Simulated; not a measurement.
# CaCN2Cu, r2SCAN0: a self-consistent calculation at fixed positions

Program: an electronic-structure code (development build), plane waves with its own PAW datasets. The cell is a crystal's, with a point defect. It was generated, and needn't be a real material.

## Input

Lengths are in Å, energies in eV and positions fractional. Keys for the starting density, mixing and convergence are left out.

```yaml
crystal:
  lattice:
    - [0.029735, -2.150671, 3.501198]
    - [1.359481, -1.629522, -3.484892]
    - [4.490728, 1.645655, 3.545852]
  atoms:
    - { symbol: Ca, position: [0.990534, 0.989726, 0.004386], spin: 0.0 }
    - { symbol: C, position: [0.495971, 0.517451, 0.501721], spin: 0.0 }
    - { symbol: "N", position: [0.589703, 0.412692, 0.243709], spin: 0.0 }
    - { symbol: "N", position: [0.418739, 0.573115, 0.744308], spin: 0.0 }
    - { symbol: Cu, position: [0.261397, 0.743727, 0.408927], spin: 1.0 }
kpoints:
  mp_grid: { grid: [5, 5, 4], shift: [0, 0, 0] }
magnetization:
  spin_polarized: true
scf:
  occupations: { method: gaussian, width: 0.0992 }
hamiltonian:
  pseudopotentials: { kind: paw }
  xc: r2scan0
basis:
  ecutwfc: 500
```

## Result

- Free energy: -9470.3012 eV per cell, -1894.0602 eV per atom (its zero depends on the PAW datasets)
- Energy extrapolated to zero smearing: -9470.3012 eV per cell
- Valence electrons: 43
- k-points at the start of the run: 51
- Spin: collinear
- Total spin moment of the cell: about 0.4 μB

Electrons near each atom are the smooth valence density's integral over a sphere (radii in Å: Ca 1.40, C 1.06, N 1.02, Cu 1.40). The spheres may overlap, only waves up to 11 Å⁻¹ are summed, and the values aren't ionic charges. The spin moments are the program's own, from other spheres that don't overlap.

| Atom | Electrons | Spin moment, μB |
|---|---|---|
| Ca 1 | 8.30 | 0.01 |
| C 2 | 4.57 | 0.00 |
| N 3 | 5.02 | 0.05 |
| N 4 | 5.08 | 0.03 |
| Cu 5 | 18.57 | 0.01 |

Long-wave Fourier components of the smooth valence density, as its integral over the cell times exp(-iG·r), in electrons:

| h k l | d, Å | Re | Im |
|---|---|---|---|
| 0 0 1 | 5.396 | -9.94 | -9.53 |
| 1 -1 1 | 3.500 | 11.2 | 6.58 |
| 1 0 0 | 3.430 | -3.85 | -14.9 |
| 0 1 0 | 3.406 | -3.42 | 15.7 |
| 1 0 1 | 3.242 | 4.65 | 13.5 |
| 1 -1 0 | 3.231 | -3.25 | 1.78 |
| 0 1 -1 | 3.223 | 3.93 | -12.6 |
| 1 -1 2 | 2.710 | -3.48 | -12.1 |
| 0 0 2 | 2.698 | 6.36 | 11.8 |
| 1 0 -1 | 2.639 | 11.8 | 11.7 |
| 0 1 1 | 2.628 | 11.6 | -11.5 |
| 1 0 2 | 2.397 | 19.2 | -6.01 |
| 0 1 -2 | 2.390 | 19.4 | 6.39 |
| 1 -1 -1 | 2.366 | 17.6 | -8.87 |

This state isn't known to be the ground state.
